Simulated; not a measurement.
# Gd4Tl2S10, r2SCAN: a self-consistent calculation at fixed positions

Program: an electronic-structure code (development build), plane waves with its own PAW datasets. The cell is a known structure type with other elements put in, at an estimated volume. It was generated, and needn't be a real material.

## Input

Lengths are in Å, energies in eV and positions fractional. Keys for the starting density, mixing and convergence are left out.

```yaml
crystal:
  lattice:
    - [7.820867, 0.0, 0.0]
    - [0.0, 11.418284, 0.0]
    - [0.0, 0.0, 3.865124]
  atoms:
    - { symbol: Gd, position: [0.46231, 0.17255, 0.5] }
    - { symbol: Gd, position: [0.53769, 0.82745, 0.5] }
    - { symbol: Gd, position: [0.96231, 0.32745, 0.5] }
    - { symbol: Gd, position: [0.03769, 0.67255, 0.5] }
    - { symbol: Tl, position: [0.0, 0.0, 0.0] }
    - { symbol: Tl, position: [0.5, 0.5, 0.0] }
    - { symbol: S, position: [0.827, 0.09066, 0.5] }
    - { symbol: S, position: [0.173, 0.90934, 0.5] }
    - { symbol: S, position: [0.327, 0.40934, 0.5] }
    - { symbol: S, position: [0.673, 0.59066, 0.5] }
    - { symbol: S, position: [0.1701, 0.19536, 0.0] }
    - { symbol: S, position: [0.8299, 0.80464, 0.0] }
    - { symbol: S, position: [0.6701, 0.30464, 0.0] }
    - { symbol: S, position: [0.3299, 0.69536, 0.0] }
    - { symbol: S, position: [0.5, 0.0, 0.0] }
    - { symbol: S, position: [0.0, 0.5, 0.0] }
kpoints:
  mp_grid: { grid: [3, 2, 5], shift: [0.0, 0.5, 0.5] }
magnetization:
  spin_polarized: false
scf:
  occupations: { method: fermi_dirac }
  lower_state_search: standard
hamiltonian:
  pseudopotentials: { kind: paw }
  xc: r2scan
basis:
  ecutwfc: 500
```

## Result

- Free energy: -69348.7925 eV per cell, -4334.2995 eV per atom (its zero depends on the PAW datasets)
- Energy extrapolated to zero smearing: -69348.3420 eV per cell
- Valence electrons: 158
- k-points at the start of the run: 6
- Spin: not polarised

Electrons near each atom are the smooth valence density's integral over a sphere (radii in Å: Gd 1.40, Tl 1.40, S 1.32). The spheres may overlap, only waves up to 11 Å⁻¹ are summed, and the values aren't ionic charges.

| Atom | Electrons |
|---|---|
| Gd 1 | 15.71 |
| Gd 2 | 15.71 |
| Gd 3 | 15.71 |
| Gd 4 | 15.71 |
| Tl 5 | 11.38 |
| Tl 6 | 11.38 |
| S 7 | 5.31 |
| S 8 | 5.31 |
| S 9 | 5.31 |
| S 10 | 5.31 |
| S 11 | 5.33 |
| S 12 | 5.33 |
| S 13 | 5.33 |
| S 14 | 5.33 |
| S 15 | 5.35 |
| S 16 | 5.35 |

Long-wave Fourier components of the smooth valence density, as its integral over the cell times exp(-iG·r), in electrons:

| h k l | d, Å | Re | Im |
|---|---|---|---|
| 1 1 0 | 6.452 | -5.08 | 0.00 |
| 1 -1 0 | 6.452 | -5.08 | 0.00 |
| 0 2 0 | 5.709 | -9.74 | 0.00 |
| 1 2 0 | 4.611 | -6.45 | 0.00 |
| 1 -2 0 | 4.611 | 6.45 | 0.00 |
| 2 0 0 | 3.910 | 53.2 | 0.00 |
| 0 0 1 | 3.865 | -25.4 | 0.00 |
| 2 1 0 | 3.700 | 14.6 | 0.00 |
| 2 -1 0 | 3.700 | -14.6 | 0.00 |
| 1 3 0 | 3.422 | 47.6 | 0.00 |
| 1 -3 0 | 3.422 | 47.6 | 0.00 |
| 1 1 1 | 3.316 | 26.7 | 0.00 |
| 1 1 -1 | 3.316 | 26.7 | 0.00 |
| 1 -1 1 | 3.316 | 26.7 | 0.00 |

This state isn't known to be the ground state.
